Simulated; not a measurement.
# Bi2Li2F8, r2SCAN: a self-consistent calculation at fixed positions

Program: an electronic-structure code (development build), plane waves with its own PAW datasets. The cell is a slab in vacuum. It was generated, and needn't be a real material.

## Input

Lengths are in Å, energies in eV and positions fractional. Keys for the starting density, mixing and convergence are left out.

```yaml
crystal:
  lattice:
    - [5.407016, 0.0, 0.0]
    - [2.72589, 6.322699, 0.0]
    - [0.0, 0.0, 21.70831949]
  atoms:
    - { symbol: Bi, position: [0.889212, 0.199584, 0.50771698] }
    - { symbol: Bi, position: [0.19112, 0.601382, 0.45238909] }
    - { symbol: Li, position: [0.492861, 0.017981, 0.39155495] }
    - { symbol: Li, position: [0.593751, 0.79316, 0.56647228] }
    - { symbol: F, position: [0.217973, 0.991469, 0.58121824] }
    - { symbol: F, position: [0.131269, 0.416846, 0.54544676] }
    - { symbol: F, position: [0.827446, 0.870067, 0.51548444] }
    - { symbol: F, position: [0.517461, 0.248389, 0.43805796] }
    - { symbol: F, position: [0.651933, 0.208058, 0.60844505] }
    - { symbol: F, position: [0.950231, 0.399613, 0.41825188] }
    - { symbol: F, position: [0.258386, 0.933866, 0.44949625] }
    - { symbol: F, position: [0.559899, 0.568952, 0.52041463] }
kpoints:
  mp_grid: { grid: [4, 3, 1], shift: [0.5, 0.5, 0.0] }
magnetization:
  spin_polarized: false
scf:
  occupations: { method: fermi_dirac }
  lower_state_search: "off"
hamiltonian:
  pseudopotentials: { kind: paw }
  xc: r2scan
efield:
  axis: 3
  dipole_correction: true
  amplitude: -0.176
basis:
  ecutwfc: 500
```

## Result

- Free energy: -31714.0092 eV per cell, -2642.8341 eV per atom (its zero depends on the PAW datasets)
- Energy extrapolated to zero smearing: -31713.9716 eV per cell
- Valence electrons: 92
- k-points at the start of the run: 6
- Spin: not polarised

Electrons near each atom are the smooth valence density's integral over a sphere (radii in Å: Bi 1.40, Li 1.40, F 0.96). The spheres may overlap, only waves up to 11 Å⁻¹ are summed, and the values aren't ionic charges.

| Atom | Electrons |
|---|---|
| Bi 1 | 12.34 |
| Bi 2 | 12.33 |
| Li 3 | 2.67 |
| Li 4 | 3.13 |
| F 5 | 6.66 |
| F 6 | 6.60 |
| F 7 | 6.68 |
| F 8 | 6.72 |
| F 9 | 6.56 |
| F 10 | 6.69 |
| F 11 | 6.71 |
| F 12 | 6.68 |

Long-wave Fourier components of the smooth valence density, as the integral over the cell of the density times exp(-iG·r), in electrons:

| h k l | d, Å | Re | Im |
|---|---|---|---|
| 0 0 1 | 21.708 | -85.0 | -0.82 |
| 0 0 2 | 10.854 | 66.3 | 2.18 |
| 0 0 3 | 7.236 | -41.6 | -4.09 |
| 0 1 0 | 6.323 | -1.07 | -12.4 |
| 0 1 1 | 6.071 | 3.69 | 15.5 |
| 0 1 -1 | 6.071 | -0.26 | 5.11 |
| 0 1 2 | 5.463 | -6.04 | -13.5 |
| 0 1 -2 | 5.463 | -0.52 | 3.72 |
| 0 0 4 | 5.427 | 17.7 | 5.89 |
| 1 1 0 | 4.978 | 9.78 | 0.60 |
| 1 0 0 | 4.965 | 6.91 | -3.74 |
| 1 1 1 | 4.852 | -8.18 | 2.92 |
| 1 1 -1 | 4.852 | -10.8 | -3.56 |
| 1 0 1 | 4.840 | -11.8 | 1.82 |

This state isn't known to be the ground state.
